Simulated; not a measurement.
# MnFePdCo, PBE: a self-consistent calculation at fixed positions

Program: an electronic-structure code (development build), plane waves with its own PAW datasets. The cell is a known structure type with other elements put in, at an estimated volume, with no exact symmetry. It was generated, and needn't be a real material.

## Input

Lengths are in Å, energies in eV and positions fractional. Keys for the starting density, mixing and convergence are left out.

```yaml
crystal:
  lattice:
    - [0.03109418, 3.07058817, 2.89961809]
    - [3.00589854, -0.09550744, 2.73169906]
    - [2.88565447, 3.06379171, -0.1041906]
  atoms:
    - { symbol: Mn, position: [0.984315821, 0.010146739, 0.00707494], spin: 3.39, spin_axis: [0.64253, 0.13701, 0.75391] }
    - { symbol: Fe, position: [0.27285579, 0.238882529, 0.237539183], spin: 3.02, spin_axis: [-0.80444, -0.08972, 0.58721] }
    - { symbol: Pd, position: [0.521406956, 0.497250166, 0.499630771] }
    - { symbol: Co, position: [0.766685515, 0.739880306, 0.725976343], spin: 2.26, spin_axis: [-0.50342, -0.1215, -0.85546] }
kpoints:
  mp_grid: { grid: [5, 5, 5], shift: [0.0, 0.5, 0.0] }
magnetization:
  noncollinear: true
  spin_orbit: false
scf:
  occupations: { method: fermi_dirac, width: 0.0435 }
hamiltonian:
  pseudopotentials: { kind: paw }
  xc: pbe
basis:
  ecutwfc: 420
```

## Result

The moments were held by a constraint that the input above leaves out: spin_locking {"lock_directions": true}.

- Free energy: -20477.3140 eV per cell, -5119.3285 eV per atom (its zero depends on the PAW datasets)
- Energy extrapolated to zero smearing: -20477.2962 eV per cell
- Valence electrons: 66
- k-points at the start of the run: 125
- Spin: spinor wavefunctions
- Total spin moment of the cell: about (-0.3, 0.2, 4.0) μB

Electrons near each atom are the smooth valence density's integral over a sphere (radii in Å: Mn 1.40, Fe 1.40, Pd 1.40, Co 1.39). The spheres may overlap, only waves up to 11 Å⁻¹ are summed, and the values aren't ionic charges. The spin moments are the program's own, under a smooth weight round each atom that overlaps its neighbours', so an atom can show some of a neighbour's spin and they needn't add up to the total.

| Atom | Electrons | Spin moment (x, y, z), μB |
|---|---|---|
| Mn 1 | 14.52 | 1.83, 0.39, 2.18 |
| Fe 2 | 15.66 | -2.03, -0.22, 1.52 |
| Pd 3 | 17.57 | -0.14, -0.01, 0.12 |
| Co 4 | 16.78 | 0.02, 0.00, 0.02 |

Long-wave Fourier components of the smooth valence density, as its integral over the cell times exp(-iG·r), in electrons:

| h k l | d, Å | Re | Im |
|---|---|---|---|
| 1 0 0 | 3.478 | -1.93 | 4.10 |
| 0 1 0 | 3.444 | -1.63 | 0.26 |
| 0 0 1 | 3.420 | -2.68 | 0.55 |
| 1 1 1 | 3.360 | -0.08 | 0.21 |
| 1 0 1 | 3.114 | -1.99 | -0.83 |
| 0 1 1 | 2.932 | -1.70 | -5.22 |
| 1 1 0 | 2.869 | -2.15 | 0.37 |
| 1 -1 0 | 2.170 | 35.0 | -3.56 |
| 0 1 -1 | 2.116 | 34.7 | -0.98 |
| 2 1 1 | 2.103 | 34.1 | -2.42 |
| 1 1 2 | 2.101 | 34.0 | 1.98 |
| 1 0 -1 | 2.071 | 33.2 | -4.34 |
| 1 2 1 | 2.030 | 33.0 | 1.01 |
| 2 0 1 | 1.870 | 1.60 | 1.47 |
